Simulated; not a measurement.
# Se2Ag2Pd2, a composed functional: a self-consistent calculation at fixed positions

Program: an electronic-structure code (development build), plane waves with its own PAW datasets. The cell is a known structure type with other elements put in, at an estimated volume. It was generated, and needn't be a real material.

## Input

Lengths are in Å, energies in eV and positions fractional. Keys for the starting density, mixing and convergence are left out.

```yaml
crystal:
  lattice:
    - [2.12192193, 3.4807883, 0.0]
    - [2.12192193, -3.4807883, 0.0]
    - [0.0, 0.0, -8.35180009]
  atoms:
    - { symbol: Se, position: [0.8, 0.2, 0.75] }
    - { symbol: Se, position: [0.2, 0.8, 0.25] }
    - { symbol: Ag, position: [0.0, 0.0, 0.0] }
    - { symbol: Ag, position: [0.0, 0.0, 0.5] }
    - { symbol: Pd, position: [0.46, 0.54, 0.75] }
    - { symbol: Pd, position: [0.54, 0.46, 0.25] }
kpoints:
  mp_grid: { grid: [5, 5, 2], shift: [0.0, 0.0, 0.5] }
magnetization:
  spin_polarized: false
scf:
  occupations: { method: fermi_dirac }
  lower_state_search: "off"
hamiltonian:
  pseudopotentials: { kind: paw }
  xc: { exchange: { slater: 0.77, rpbe: 0.23 }, correlation: pbe }
basis:
  ecutwfc: 420
```

## Result

- Free energy: -39320.6969 eV per cell, -6553.4495 eV per atom (its zero depends on the PAW datasets)
- Energy extrapolated to zero smearing: -39320.6534 eV per cell
- Valence electrons: 106
- k-points at the start of the run: 9
- Spin: not polarised

Electrons near each atom are the smooth valence density's integral over a sphere (radii in Å: Se 1.40, Ag 1.40, Pd 1.40). The spheres may overlap, only waves up to 11 Å⁻¹ are summed, and the values aren't ionic charges.

| Atom | Electrons |
|---|---|
| Se 1 | 15.36 |
| Se 2 | 15.36 |
| Ag 3 | 18.04 |
| Ag 4 | 18.04 |
| Pd 5 | 17.42 |
| Pd 6 | 17.42 |

Long-wave Fourier components of the smooth valence density, as its integral over the cell times exp(-iG·r), in electrons:

| h k l | d, Å | Re | Im |
|---|---|---|---|
| 0 0 2 | 4.176 | -23.6 | 0.00 |
| 0 1 0 | 3.624 | 10.1 | 0.00 |
| 1 0 0 | 3.624 | 10.1 | 0.00 |
| 1 -1 0 | 3.481 | 31.2 | 0.00 |
| 0 1 1 | 3.324 | 15.6 | 0.00 |
| 0 1 -1 | 3.324 | -15.6 | 0.00 |
| 1 0 1 | 3.324 | -15.6 | 0.00 |
| 1 0 -1 | 3.324 | 15.6 | 0.00 |
| 1 -1 1 | 3.213 | -25.0 | 0.00 |
| 1 -1 -1 | 3.213 | 25.0 | 0.00 |
| 0 1 2 | 2.737 | 37.9 | 0.00 |
| 0 1 -2 | 2.737 | 37.9 | 0.00 |
| 1 0 2 | 2.737 | 37.9 | 0.00 |
| 1 0 -2 | 2.737 | 37.9 | 0.00 |

This state isn't known to be the ground state.
